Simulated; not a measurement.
# Ir4Sn4, a composed functional: a self-consistent calculation at fixed positions

Program: an electronic-structure code (development build), plane waves with its own PAW datasets. The cell is a known structure type with other elements put in, at an estimated volume. It was generated, and needn't be a real material.

## Input

Lengths are in Å, energies in eV and positions fractional. Keys for the starting density, mixing and convergence are left out.

```yaml
crystal:
  lattice:
    - [3.97596176, 0.0, 0.0]
    - [0.0, 10.7662615, 0.0]
    - [0.0, 0.0, 3.86357708]
  atoms:
    - { symbol: Ir, position: [0.481, 0.8499, 0.25] }
    - { symbol: Ir, position: [0.519, 0.1501, 0.75] }
    - { symbol: Ir, position: [0.981, 0.6501, 0.75] }
    - { symbol: Ir, position: [0.019, 0.3499, 0.25] }
    - { symbol: Sn, position: [0.0765, 0.1232, 0.25] }
    - { symbol: Sn, position: [0.9235, 0.8768, 0.75] }
    - { symbol: Sn, position: [0.5765, 0.3768, 0.75] }
    - { symbol: Sn, position: [0.4235, 0.6232, 0.25] }
kpoints:
  mp_grid: { grid: [5, 2, 5], shift: [0.5, 0.0, 0.5] }
magnetization:
  spin_polarized: false
scf:
  occupations: { method: fermi_dirac }
  lower_state_search: "off"
hamiltonian:
  pseudopotentials: { kind: paw }
  xc: { exchange: b88, correlation: pbe }
basis:
  ecutwfc: 420
```

## Result

- Free energy: -72072.0848 eV per cell, -9009.0106 eV per atom (its zero depends on the PAW datasets)
- Energy extrapolated to zero smearing: -72071.9861 eV per cell
- Valence electrons: 124
- k-points at the start of the run: 18
- Spin: not polarised

Electrons near each atom are the smooth valence density's integral over a sphere (radii in Å: Ir 1.40, Sn 1.40). The spheres may overlap, only waves up to 11 Å⁻¹ are summed, and the values aren't ionic charges.

| Atom | Electrons |
|---|---|
| Ir 1 | 15.99 |
| Ir 2 | 15.99 |
| Ir 3 | 15.99 |
| Ir 4 | 15.99 |
| Sn 5 | 12.44 |
| Sn 6 | 12.44 |
| Sn 7 | 12.44 |
| Sn 8 | 12.44 |

Long-wave Fourier components of the smooth valence density, as the integral over the cell of the density times exp(-iG·r), in electrons:

| h k l | d, Å | Re | Im |
|---|---|---|---|
| 0 2 0 | 5.383 | -16.8 | 0.00 |
| 1 1 0 | 3.730 | -3.69 | 0.00 |
| 1 -1 0 | 3.730 | -3.69 | 0.00 |
| 1 2 0 | 3.198 | -11.2 | 0.00 |
| 1 -2 0 | 3.198 | 11.2 | 0.00 |
| 0 2 1 | 3.139 | 5.90 | 0.00 |
| 0 2 -1 | 3.139 | -5.90 | 0.00 |
| 1 0 1 | 2.771 | -18.2 | 0.00 |
| 1 0 -1 | 2.771 | 18.2 | 0.00 |
| 0 4 0 | 2.692 | -58.0 | 0.00 |
| 1 1 1 | 2.683 | -46.6 | 0.00 |
| 1 1 -1 | 2.683 | 46.6 | 0.00 |
| 1 -1 1 | 2.683 | 46.6 | 0.00 |
| 1 -1 -1 | 2.683 | -46.6 | 0.00 |

This state isn't known to be the ground state.
